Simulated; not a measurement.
# Os3I3, a composed functional: a self-consistent calculation at fixed positions

Program: an electronic-structure code (development build), plane waves with its own PAW datasets. The cell is a known structure type with other elements put in, then strained and with its atoms displaced. It was generated, and needn't be a real material.

## Input

Lengths are in Å, energies in eV and positions fractional. Keys for the starting density, mixing and convergence are left out.

```yaml
crystal:
  lattice:
    - [3.118078, 5.476691, -0.065092]
    - [-3.107508, 5.470588, -0.063909]
    - [-0.000922, -0.058083, 4.874728]
  atoms:
    - { symbol: Os, position: [0.490086, 0.481373, 0.956966] }
    - { symbol: Os, position: [0.495759, 0.035299, 0.985279] }
    - { symbol: Os, position: [0.977988, 0.489424, 0.006094] }
    - { symbol: I, position: [0.376999, 0.269174, 0.572257] }
    - { symbol: I, position: [0.627261, 0.697503, 0.476468] }
    - { symbol: I, position: [0.004266, 0.015645, 0.981487] }
kpoints:
  mp_grid: { grid: [4, 4, 4], shift: [0.5, 0.5, 0.5] }
magnetization:
  spin_polarized: false
scf:
  occupations: { method: fermi_dirac }
  lower_state_search: "off"
hamiltonian:
  pseudopotentials: { kind: paw }
  xc: { exchange: slater, correlation: vwn5 }
basis:
  ecutwfc: 420
```

## Result

- Free energy: -55415.9186 eV per cell, -9235.9864 eV per atom (its zero depends on the PAW datasets)
- Energy extrapolated to zero smearing: -55415.7559 eV per cell
- Valence electrons: 99
- k-points at the start of the run: 32
- Spin: not polarised

Electrons near each atom are the smooth valence density's integral over a sphere (radii in Å: Os 1.40, I 1.40). The spheres may overlap, only waves up to 11 Å⁻¹ are summed, and the values aren't ionic charges.

| Atom | Electrons |
|---|---|
| Os 1 | 14.51 |
| Os 2 | 14.70 |
| Os 3 | 14.36 |
| I 4 | 15.25 |
| I 5 | 14.97 |
| I 6 | 14.94 |

Long-wave Fourier components of the smooth valence density, as its integral over the cell times exp(-iG·r), in electrons:

| h k l | d, Å | Re | Im |
|---|---|---|---|
| 1 1 0 | 5.473 | -13.9 | -0.87 |
| 1 0 0 | 5.416 | -19.1 | 0.55 |
| 0 1 0 | 5.407 | -5.65 | -7.40 |
| 0 0 1 | 4.874 | 25.5 | 9.61 |
| 1 1 -1 | 3.683 | 18.4 | 1.07 |
| 1 0 -1 | 3.645 | 11.5 | 4.67 |
| 0 1 -1 | 3.641 | -1.40 | -5.86 |
| 1 0 1 | 3.601 | 21.4 | -6.12 |
| 0 1 1 | 3.600 | 13.2 | -6.15 |
| 1 1 1 | 3.598 | 5.88 | 3.52 |
| 2 1 0 | 3.150 | 21.9 | -7.16 |
| 1 2 0 | 3.145 | 20.9 | 5.15 |
| 1 -1 0 | 3.113 | 18.7 | -4.92 |
| 2 2 0 | 2.736 | 23.8 | -0.70 |

This state isn't known to be the ground state.
